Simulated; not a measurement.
# K2Zn2Sb2, a composed functional: a self-consistent calculation at fixed positions

Program: an electronic-structure code (development build), plane waves with its own PAW datasets. The cell is strained, with displaced atoms. It was generated, and needn't be a real material.

## Input

Lengths are in Å, energies in eV and positions fractional. Keys for the starting density, mixing and convergence are left out.

```yaml
crystal:
  lattice:
    - [4.568639, -0.029362, -0.003543]
    - [-2.309748, 3.919213, 0.038373]
    - [-0.008194, 0.097747, 10.624577]
  atoms:
    - { symbol: K, position: [0.996229, 0.009646, 0.007612] }
    - { symbol: K, position: [0.99528, 0.991258, 0.500207] }
    - { symbol: Zn, position: [0.301463, 0.647957, 0.747411] }
    - { symbol: Zn, position: [0.676299, 0.368095, 0.242838] }
    - { symbol: Sb, position: [0.346239, 0.67652, 0.254319] }
    - { symbol: Sb, position: [0.677462, 0.35138, 0.764558] }
kpoints:
  mp_grid: { grid: [5, 5, 2], shift: [0.0, 0.0, 0.0] }
magnetization:
  spin_polarized: false
scf:
  occupations: { method: methfessel_paxton, width: 0.2843 }
  lower_state_search: "off"
hamiltonian:
  pseudopotentials: { kind: paw }
  xc: { exchange: { slater: 0.47, rpw86: 0.53 }, correlation: pbe }
basis:
  ecutwfc: 420
```

## Result

- Free energy: -22435.6312 eV per cell, -3739.2719 eV per atom (its zero depends on the PAW datasets)
- Energy extrapolated to zero smearing: -22435.6304 eV per cell
- Valence electrons: 72
- k-points at the start of the run: 26
- Spin: not polarised

Electrons near each atom are the smooth valence density's integral over a sphere (radii in Å: K 1.40, Zn 1.40, Sb 1.40). The spheres may overlap, only waves up to 11 Å⁻¹ are summed, and the values aren't ionic charges.

| Atom | Electrons |
|---|---|
| K 1 | 7.83 |
| K 2 | 7.83 |
| Zn 3 | 11.24 |
| Zn 4 | 11.24 |
| Sb 5 | 13.22 |
| Sb 6 | 13.21 |

Long-wave Fourier components of the smooth valence density, as the integral over the cell of the density times exp(-iG·r), in electrons:

| h k l | d, Å | Re | Im |
|---|---|---|---|
| 0 0 1 | 10.623 | 1.25 | -0.43 |
| 0 0 2 | 5.312 | -31.4 | 0.95 |
| 1 -1 0 | 3.965 | -6.82 | -0.83 |
| 1 0 0 | 3.921 | -5.91 | 0.64 |
| 0 1 0 | 3.904 | -11.1 | 1.57 |
| 1 -1 -1 | 3.728 | -2.48 | 1.03 |
| 1 -1 1 | 3.702 | 1.65 | -2.95 |
| 1 0 1 | 3.688 | -1.14 | 3.85 |
| 0 1 1 | 3.686 | 2.69 | -3.21 |
| 1 0 -1 | 3.669 | 0.31 | -0.70 |
| 0 1 -1 | 3.642 | -3.88 | -1.04 |
| 0 0 3 | 3.541 | -2.73 | -0.53 |
| 1 -1 -2 | 3.194 | 26.8 | 2.36 |
| 0 1 2 | 3.174 | 31.6 | -2.63 |

This state isn't known to be the ground state.
